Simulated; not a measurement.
# Tm3Si6Ru6, PBE: a self-consistent calculation at fixed positions

Program: an electronic-structure code (development build), plane waves with its own PAW datasets. The cell is a slab in vacuum. It was generated, and needn't be a real material.

## Input

Lengths are in Å, energies in eV and positions fractional. Keys for the starting density, mixing and convergence are left out.

```yaml
crystal:
  lattice:
    - [4.113802, 0.0, 0.0]
    - [2.043133, 4.823139, 0.0]
    - [0.0, 0.0, 21.282344]
  atoms:
    - { symbol: Tm, position: [0.855509, 0.244332, 0.115885] }
    - { symbol: Tm, position: [0.694414, 0.597276, 0.294299] }
    - { symbol: Tm, position: [0.47984, 0.975341, 0.464359] }
    - { symbol: Si, position: [0.364235, 0.261255, 0.011266] }
    - { symbol: Si, position: [0.184236, 0.626587, 0.185282] }
    - { symbol: Si, position: [0.00338, 0.993505, 0.356009] }
    - { symbol: Si, position: [0.556901, 0.874311, 0.055045] }
    - { symbol: Si, position: [0.363935, 0.229015, 0.226219] }
    - { symbol: Si, position: [0.184101, 0.589781, 0.402923] }
    - { symbol: Ru, position: [0.171793, 0.641438, 0.079027] }
    - { symbol: Ru, position: [0.978058, 0.021204, 0.248639] }
    - { symbol: Ru, position: [0.785609, 0.36866, 0.421776] }
    - { symbol: Ru, position: [0.575987, 0.833774, 0.161818] }
    - { symbol: Ru, position: [0.380304, 0.192526, 0.336429] }
    - { symbol: Ru, position: [0.189734, 0.560725, 0.507428] }
kpoints:
  mp_grid: { grid: [5, 4, 1], shift: [0.0, 0.5, 0.0] }
magnetization:
  spin_polarized: false
scf:
  occupations: { method: fermi_dirac }
  lower_state_search: "off"
hamiltonian:
  pseudopotentials: { kind: paw }
  xc: pbe
basis:
  ecutwfc: 420
```

## Result

- Free energy: -77823.2479 eV per cell, -5188.2165 eV per atom (its zero depends on the PAW datasets)
- Energy extrapolated to zero smearing: -77822.5706 eV per cell
- Valence electrons: 189
- k-points at the start of the run: 10
- Spin: not polarised

Electrons near each atom are the smooth valence density's integral over a sphere (radii in Å: Tm 1.40, Si 1.40, Ru 1.40). The spheres may overlap, only waves up to 11 Å⁻¹ are summed, and the values aren't ionic charges.

| Atom | Electrons |
|---|---|
| Tm 1 | 21.02 |
| Tm 2 | 21.02 |
| Tm 3 | 20.96 |
| Si 4 | 3.47 |
| Si 5 | 4.52 |
| Si 6 | 4.57 |
| Si 7 | 4.03 |
| Si 8 | 4.42 |
| Si 9 | 4.42 |
| Ru 10 | 15.56 |
| Ru 11 | 15.69 |
| Ru 12 | 15.49 |
| Ru 13 | 15.69 |
| Ru 14 | 15.70 |
| Ru 15 | 15.10 |

Long-wave Fourier components of the smooth valence density, as the integral over the cell of the density times exp(-iG·r), in electrons:

| h k l | d, Å | Re | Im |
|---|---|---|---|
| 0 0 1 | 21.282 | -22.9 | -114 |
| 0 0 2 | 10.641 | 7.30 | -2.13 |
| 0 0 3 | 7.094 | -23.9 | -34.8 |
| 0 0 4 | 5.321 | 2.88 | -7.62 |
| 0 1 0 | 4.823 | -0.61 | -2.49 |
| 0 1 1 | 4.704 | -2.53 | -1.60 |
| 0 1 -1 | 4.704 | 4.62 | 7.10 |
| 0 1 2 | 4.393 | 3.16 | -2.72 |
| 0 1 -2 | 4.393 | -18.0 | 0.58 |
| 0 0 5 | 4.256 | -47.5 | -15.0 |
| 0 1 3 | 3.989 | -28.2 | -6.68 |
| 0 1 -3 | 3.989 | 2.06 | -12.5 |
| 1 0 0 | 3.788 | -8.40 | 12.3 |
| 1 1 0 | 3.780 | -6.31 | -15.8 |

This state isn't known to be the ground state. Spin polarisation was switched off, and a magnetic state may lie much lower.
